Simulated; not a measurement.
# Cu6Sb2Se8, r2SCAN: a self-consistent calculation at fixed positions

Program: an electronic-structure code (development build), plane waves with its own PAW datasets. The cell is a slab in vacuum. It was generated, and needn't be a real material.

## Input

Lengths are in Å, energies in eV and positions fractional. Keys for the starting density, mixing and convergence are left out.

```yaml
crystal:
  lattice:
    - [6.675062, 0.0, 0.0]
    - [-2.012529, -6.450087, 0.0]
    - [0.0, 0.0, 23.32233421]
  atoms:
    - { symbol: Cu, position: [0.798994, 0.841272, 0.46238677] }
    - { symbol: Cu, position: [0.372823, 0.331926, 0.63471631] }
    - { symbol: Sb, position: [0.345875, 0.318114, 0.45677964] }
    - { symbol: Sb, position: [0.824993, 0.816989, 0.63423551] }
    - { symbol: Se, position: [0.989995, 0.255607, 0.46893265] }
    - { symbol: Se, position: [0.450053, 0.694117, 0.63554248] }
    - { symbol: Se, position: [0.504531, 0.213411, 0.38821333] }
    - { symbol: Se, position: [0.004068, 0.734837, 0.54843388] }
    - { symbol: Se, position: [0.497361, 0.767018, 0.47126896] }
    - { symbol: Se, position: [0.956024, 0.218567, 0.62666876] }
    - { symbol: Se, position: [0.050672, 0.747755, 0.38960411] }
    - { symbol: Se, position: [0.480057, 0.204118, 0.55166831] }
    - { symbol: Cu, position: [0.829836, 0.328646, 0.36445752] }
    - { symbol: Cu, position: [0.355759, 0.814157, 0.55000665] }
    - { symbol: Cu, position: [0.392318, 0.880887, 0.37438681] }
    - { symbol: Cu, position: [0.843313, 0.365024, 0.55053147] }
kpoints:
  mp_grid: { grid: [3, 3, 1], shift: [0.5, 0.5, 0.0] }
magnetization:
  spin_polarized: false
scf:
  occupations: { method: fermi_dirac }
  lower_state_search: "off"
hamiltonian:
  pseudopotentials: { kind: paw }
  xc: r2scan
efield:
  axis: 3
  dipole_correction: true
basis:
  ecutwfc: 500
```

## Result

- Free energy: -96605.6886 eV per cell, -6037.8555 eV per atom (its zero depends on the PAW datasets)
- Energy extrapolated to zero smearing: -96605.5781 eV per cell
- Valence electrons: 272
- k-points at the start of the run: 5
- Spin: not polarised

Electrons near each atom are the smooth valence density's integral over a sphere (radii in Å: Cu 1.40, Sb 1.40, Se 1.40). The spheres may overlap, only waves up to 11 Å⁻¹ are summed, and the values aren't ionic charges.

| Atom | Electrons |
|---|---|
| Cu 1 | 18.95 |
| Cu 2 | 18.39 |
| Sb 3 | 13.46 |
| Sb 4 | 13.17 |
| Se 5 | 15.23 |
| Se 6 | 15.21 |
| Se 7 | 15.75 |
| Se 8 | 15.25 |
| Se 9 | 15.72 |
| Se 10 | 15.08 |
| Se 11 | 15.03 |
| Se 12 | 15.20 |
| Cu 13 | 18.33 |
| Cu 14 | 19.04 |
| Cu 15 | 18.72 |
| Cu 16 | 18.80 |

Long-wave Fourier components of the smooth valence density, as its integral over the cell times exp(-iG·r), in electrons:

| h k l | d, Å | Re | Im |
|---|---|---|---|
| 0 0 1 | 23.322 | -224 | 7.73 |
| 0 0 2 | 11.661 | 109 | -8.96 |
| 0 0 3 | 7.774 | 5.38 | 3.92 |
| 0 1 0 | 6.450 | 5.33 | -0.60 |
| 1 0 0 | 6.372 | -15.0 | 4.15 |
| 0 1 1 | 6.217 | -6.47 | -12.7 |
| 0 1 -1 | 6.217 | -4.80 | 8.85 |
| 1 0 1 | 6.147 | 14.9 | -5.26 |
| 1 0 -1 | 6.147 | 6.53 | -2.41 |
| 0 0 4 | 5.831 | -62.2 | 0.70 |
| 0 1 2 | 5.644 | 5.30 | 24.0 |
| 0 1 -2 | 5.644 | 6.31 | -8.32 |
| 1 0 2 | 5.592 | -5.93 | 3.95 |
| 1 0 -2 | 5.592 | 4.64 | 3.23 |

This state isn't known to be the ground state.
